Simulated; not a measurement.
# Ga4Ti2Er, PBE: a self-consistent calculation at fixed positions

Program: an electronic-structure code (development build), plane waves with its own PAW datasets. The cell matches entry 1524446 of the Crystallography Open Database, at 1.016 times its volume per atom.

## Input

Lengths are in Å, energies in eV and positions fractional. Keys for the starting density, mixing and convergence are left out.

```yaml
crystal:
  lattice:
    - [0.0, 0.0, 5.499945]
    - [3.371356, -3.371356, 2.749973]
    - [3.371356, 3.371356, -2.749973]
  atoms:
    - { symbol: Ga, position: [0.3, 0.0, 0.6] }
    - { symbol: Ga, position: [0.3, 0.4, 0.0] }
    - { symbol: Ga, position: [0.7, 1.0, 0.4] }
    - { symbol: Ga, position: [0.7, 0.6, 0.0] }
    - { symbol: Ti, position: [0.75, 0.5, 0.5] }
    - { symbol: Ti, position: [0.25, 0.5, 0.5] }
    - { symbol: Er, position: [0.0, 0.0, 0.0] }
kpoints:
  mp_grid: { grid: [4, 4, 4], shift: [0.0, 0.5, 0.5] }
magnetization:
  spin_polarized: false
scf:
  occupations: { method: fermi_dirac }
  lower_state_search: "off"
hamiltonian:
  pseudopotentials: { kind: paw }
  xc: pbe
basis:
  ecutwfc: 420
```

## Result

- Free energy: -32221.0366 eV per cell, -4603.0052 eV per atom (its zero depends on the PAW datasets)
- Energy extrapolated to zero smearing: -32220.6765 eV per cell
- Valence electrons: 98
- k-points at the start of the run: 11
- Spin: not polarised

Electrons near each atom are the smooth valence density's integral over a sphere (radii in Å: Ga 1.40, Ti 1.40, Er 1.40). The spheres may overlap, only waves up to 11 Å⁻¹ are summed, and the values aren't ionic charges.

| Atom | Electrons |
|---|---|
| Ga 1 | 12.20 |
| Ga 2 | 12.20 |
| Ga 3 | 12.20 |
| Ga 4 | 12.20 |
| Ti 5 | 10.88 |
| Ti 6 | 10.88 |
| Er 7 | 19.96 |

Long-wave Fourier components of the smooth valence density, as its integral over the cell times exp(-iG·r), in electrons:

| h k l | d, Å | Re | Im |
|---|---|---|---|
| 0 0 1 | 4.768 | 3.09 | 0.00 |
| 0 1 0 | 4.768 | 3.09 | 0.00 |
| 1 0 0 | 4.262 | 4.34 | 0.00 |
| 1 1 0 | 4.262 | 4.34 | 0.00 |
| 1 0 -1 | 4.262 | 4.34 | 0.00 |
| 1 1 -1 | 4.262 | 4.34 | 0.00 |
| 0 1 1 | 3.371 | 0.21 | 0.00 |
| 0 1 -1 | 3.371 | 0.21 | 0.00 |
| 2 1 -1 | 2.750 | 35.1 | 0.00 |
| 1 0 1 | 2.644 | 21.7 | 0.00 |
| 1 0 -2 | 2.644 | 21.7 | 0.00 |
| 1 1 1 | 2.644 | 21.7 | 0.00 |
| 1 1 -2 | 2.644 | 21.7 | 0.00 |
| 1 2 0 | 2.644 | 21.7 | 0.00 |

This state isn't known to be the ground state.
